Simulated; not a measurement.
# Fe9Gd3, r2SCAN: a self-consistent calculation at fixed positions

Program: an electronic-structure code (development build), plane waves with its own PAW datasets. The cell is strained, with displaced atoms. It was generated, and needn't be a real material.

## Input

Lengths are in Å, energies in eV and positions fractional. Keys for the starting density, mixing and convergence are left out.

```yaml
crystal:
  lattice:
    - [5.251863, -0.21513, -0.061715]
    - [-2.786417, 1.289655, 7.904535]
    - [2.81224, -4.615096, 0.143212]
  atoms:
    - { symbol: Fe, position: [0.591915, 0.2508, 0.597817] }
    - { symbol: Fe, position: [0.613748, 0.239318, 0.000289] }
    - { symbol: Fe, position: [0.069761, 0.246029, 0.617207] }
    - { symbol: Fe, position: [0.387711, 0.762437, 0.444057] }
    - { symbol: Fe, position: [0.93078, 0.762571, 0.445267] }
    - { symbol: Fe, position: [0.395277, 0.75645, 0.910617] }
    - { symbol: Fe, position: [0.302461, 0.010283, 0.335534] }
    - { symbol: Fe, position: [0.690858, 0.993266, 0.606143] }
    - { symbol: Gd, position: [0.045387, 0.001379, 0.957051] }
    - { symbol: Fe, position: [0.500422, 0.500626, 0.483487] }
    - { symbol: Gd, position: [0.165924, 0.443657, 0.110305] }
    - { symbol: Gd, position: [0.863513, 0.584784, 0.895484] }
kpoints:
  mp_grid: { grid: [4, 3, 4], shift: [0.5, 0.0, 0.5] }
magnetization:
  spin_polarized: false
scf:
  occupations: { method: fermi_dirac, width: 0.0113 }
  lower_state_search: standard
hamiltonian:
  pseudopotentials: { kind: paw }
  xc: r2scan
basis:
  ecutwfc: 500
```

## Result

- Free energy: -68377.2021 eV per cell, -5698.1002 eV per atom (its zero depends on the PAW datasets)
- Energy extrapolated to zero smearing: -68377.1952 eV per cell
- Valence electrons: 198
- k-points at the start of the run: 24
- Spin: not polarised

Electrons near each atom are the smooth valence density's integral over a sphere (radii in Å: Fe 1.40, Gd 1.40). The spheres may overlap, only waves up to 11 Å⁻¹ are summed, and the values aren't ionic charges.

| Atom | Electrons |
|---|---|
| Fe 1 | 15.82 |
| Fe 2 | 16.02 |
| Fe 3 | 16.06 |
| Fe 4 | 15.85 |
| Fe 5 | 15.95 |
| Fe 6 | 15.83 |
| Fe 7 | 15.83 |
| Fe 8 | 15.97 |
| Gd 9 | 15.91 |
| Fe 10 | 15.73 |
| Gd 11 | 16.02 |
| Gd 12 | 16.08 |

Long-wave Fourier components of the smooth valence density, as the integral over the cell of the density times exp(-iG·r), in electrons:

| h k l | d, Å | Re | Im |
|---|---|---|---|
| 0 1 0 | 7.911 | 6.30 | 2.18 |
| 1 -1 1 | 4.593 | -21.4 | -7.10 |
| 0 0 1 | 4.473 | -18.3 | 13.6 |
| 1 0 1 | 4.391 | -5.17 | -2.96 |
| 1 0 0 | 4.247 | -12.2 | -6.24 |
| 1 -1 0 | 4.184 | -8.55 | -4.57 |
| 0 1 -1 | 4.088 | -21.1 | -7.01 |
| 0 2 0 | 3.955 | -10.1 | -0.94 |
| 0 1 1 | 3.725 | 0.15 | -2.22 |
| 1 -2 1 | 3.654 | 5.38 | -2.32 |
| 1 1 0 | 3.415 | 13.1 | 0.49 |
| 1 1 1 | 3.366 | -3.36 | 1.33 |
| 1 -2 0 | 3.320 | 1.42 | -3.15 |
| 0 2 -1 | 3.136 | 3.19 | 10.1 |

This state isn't known to be the ground state. Spin polarisation was switched off, and a magnetic state may lie much lower.
